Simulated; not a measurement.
# Y2Mn4, PBE +U: a self-consistent calculation at fixed positions

Program: an electronic-structure code (development build), plane waves with its own PAW datasets. The cell matches entry 1538723 of the Crystallography Open Database, at 0.988 times its volume per atom.

## Input

Lengths are in Å, energies in eV and positions fractional. Keys for the starting density, mixing and convergence are left out.

```yaml
crystal:
  lattice:
    - [0.0, 3.79494305, 3.79494305]
    - [3.79494305, 0.0, 3.79494305]
    - [3.79494305, 3.79494305, 0.0]
  symmetry: { detect: false, time_reversal: true }
  atoms:
    - { symbol: "Y", position: [0.0, 0.0, 0.0] }
    - { symbol: "Y", position: [0.25, 0.25, 0.25] }
    - { symbol: Mn, position: [0.625, 0.625, 0.625], spin: 4.5 }
    - { symbol: Mn, position: [0.125, 0.625, 0.625], spin: 4.5 }
    - { symbol: Mn, position: [0.625, 0.625, 0.125], spin: 4.5 }
    - { symbol: Mn, position: [0.625, 0.125, 0.625], spin: 4.5 }
kpoints:
  mp_grid: { grid: [4, 4, 4], shift: [0.0, 0.0, 0.0] }
magnetization:
  spin_polarized: true
scf:
  occupations: { method: fermi_dirac }
  lower_state_search: standard
hamiltonian:
  pseudopotentials: { kind: paw }
  xc: pbe
  hubbard:
    projectors: all-electron-ortho-atomic
    sites: [{ species: Mn, l: d, u_eff: 5.39 }]
basis:
  ecutwfc: 420
```

## Result

- Free energy: -23282.8869 eV per cell, -3880.4812 eV per atom (its zero depends on the PAW datasets)
- Energy extrapolated to zero smearing: -23282.8082 eV per cell
- Valence electrons: 82
- k-points at the start of the run: 36
- Spin: collinear
- Total spin moment of the cell: about 0.0 μB

Electrons near each atom are the smooth valence density's integral over a sphere (radii in Å: Y 1.40, Mn 1.40). The spheres may overlap, only waves up to 11 Å⁻¹ are summed, and the values aren't ionic charges. The spin moments are the program's own, from other spheres that don't overlap.

| Atom | Electrons | Spin moment, μB |
|---|---|---|
| Y 1 | 9.09 | 0.00 |
| Y 2 | 9.09 | 0.00 |
| Mn 3 | 14.30 | 4.28 |
| Mn 4 | 14.30 | 4.28 |
| Mn 5 | 14.30 | -4.28 |
| Mn 6 | 14.30 | -4.28 |

Long-wave Fourier components of the smooth valence density, as its integral over the cell times exp(-iG·r), in electrons:

| h k l | d, Å | Re | Im |
|---|---|---|---|
| 0 1 0 | 4.382 | -9.97 | 9.97 |
| 1 0 0 | 4.382 | -9.97 | 9.97 |
| 0 0 1 | 4.382 | -9.97 | 9.97 |
| 1 1 1 | 4.382 | -9.97 | -9.97 |
| 1 -1 0 | 2.683 | 9.10 | 0.00 |
| 0 1 -1 | 2.683 | 9.13 | 0.00 |
| 1 0 -1 | 2.683 | 9.10 | 0.00 |
| 1 2 1 | 2.683 | 9.10 | 0.00 |
| 2 1 1 | 2.683 | 9.13 | 0.00 |
| 1 1 2 | 2.683 | 9.10 | 0.00 |
| 0 2 1 | 2.288 | 15.6 | 15.6 |
| 1 -1 1 | 2.288 | 15.6 | -15.6 |
| 1 -1 -1 | 2.288 | 15.6 | 15.6 |
| 2 0 1 | 2.288 | 15.6 | 15.6 |

This state isn't known to be the ground state.
